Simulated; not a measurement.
# Bi2O4Br2Sr2, r2SCAN: a self-consistent calculation at fixed positions

Program: an electronic-structure code (development build), plane waves with its own PAW datasets. The cell is a slab in vacuum. It was generated, and needn't be a real material.

## Input

Lengths are in Å, energies in eV and positions fractional. Keys for the starting density, mixing and convergence are left out.

```yaml
crystal:
  lattice:
    - [7.72269, 0.0, 0.0]
    - [-1.436095, 9.017147, 0.0]
    - [0.0, 0.0, 19.91918001]
  atoms:
    - { symbol: Bi, position: [0.094223, 0.823674, 0.43144944] }
    - { symbol: Bi, position: [0.928849, 0.15308, 0.42672439] }
    - { symbol: O, position: [0.363819, 0.906285, 0.46750951] }
    - { symbol: O, position: [0.870668, 0.907313, 0.46860114] }
    - { symbol: O, position: [0.079552, 0.751448, 0.54521227] }
    - { symbol: O, position: [0.576965, 0.752027, 0.54532382] }
    - { symbol: Br, position: [0.771107, 0.489553, 0.43244693] }
    - { symbol: Br, position: [0.269867, 0.485032, 0.42740981] }
    - { symbol: Sr, position: [0.435936, 0.177893, 0.43836033] }
    - { symbol: Sr, position: [0.006098, 0.48057, 0.57327561] }
kpoints:
  mp_grid: { grid: [3, 2, 1], shift: [0.0, 0.5, 0.0] }
magnetization:
  spin_polarized: false
scf:
  occupations: { method: fermi_dirac }
  lower_state_search: "off"
hamiltonian:
  pseudopotentials: { kind: paw }
  xc: r2scan
efield:
  axis: 3
  dipole_correction: true
basis:
  ecutwfc: 500
```

## Result

- Free energy: -39783.8936 eV per cell, -3978.3894 eV per atom (its zero depends on the PAW datasets)
- Energy extrapolated to zero smearing: -39783.6018 eV per cell
- Valence electrons: 88
- k-points at the start of the run: 3
- Spin: not polarised

Electrons near each atom are the smooth valence density's integral over a sphere (radii in Å: Bi 1.40, O 0.95, Br 1.40, Sr 1.40). The spheres may overlap, only waves up to 11 Å⁻¹ are summed, and the values aren't ionic charges.

| Atom | Electrons |
|---|---|
| Bi 1 | 12.68 |
| Bi 2 | 12.66 |
| O 3 | 5.45 |
| O 4 | 5.46 |
| O 5 | 5.42 |
| O 6 | 5.15 |
| Br 7 | 6.01 |
| Br 8 | 6.02 |
| Sr 9 | 7.91 |
| Sr 10 | 7.91 |

Long-wave Fourier components of the smooth valence density, as the integral over the cell of the density times exp(-iG·r), in electrons:

| h k l | d, Å | Re | Im |
|---|---|---|---|
| 0 0 1 | 19.919 | -80.1 | -17.1 |
| 0 0 2 | 9.960 | 59.0 | 29.2 |
| 0 1 0 | 9.017 | 6.46 | 10.1 |
| 0 1 1 | 8.215 | -11.7 | -17.4 |
| 0 1 -1 | 8.215 | -1.69 | -3.11 |
| 1 0 0 | 7.627 | 23.6 | -5.44 |
| 1 0 1 | 7.122 | -22.5 | 1.47 |
| 1 0 -1 | 7.122 | -19.0 | 8.38 |
| 0 1 2 | 6.684 | 16.1 | 23.4 |
| 0 1 -2 | 6.684 | -1.60 | -2.36 |
| 0 0 3 | 6.640 | -31.2 | -33.7 |
| 1 -1 0 | 6.335 | -7.48 | -6.46 |
| 1 0 2 | 6.055 | 16.4 | 2.26 |
| 1 0 -2 | 6.055 | 10.2 | -9.31 |

This state isn't known to be the ground state.
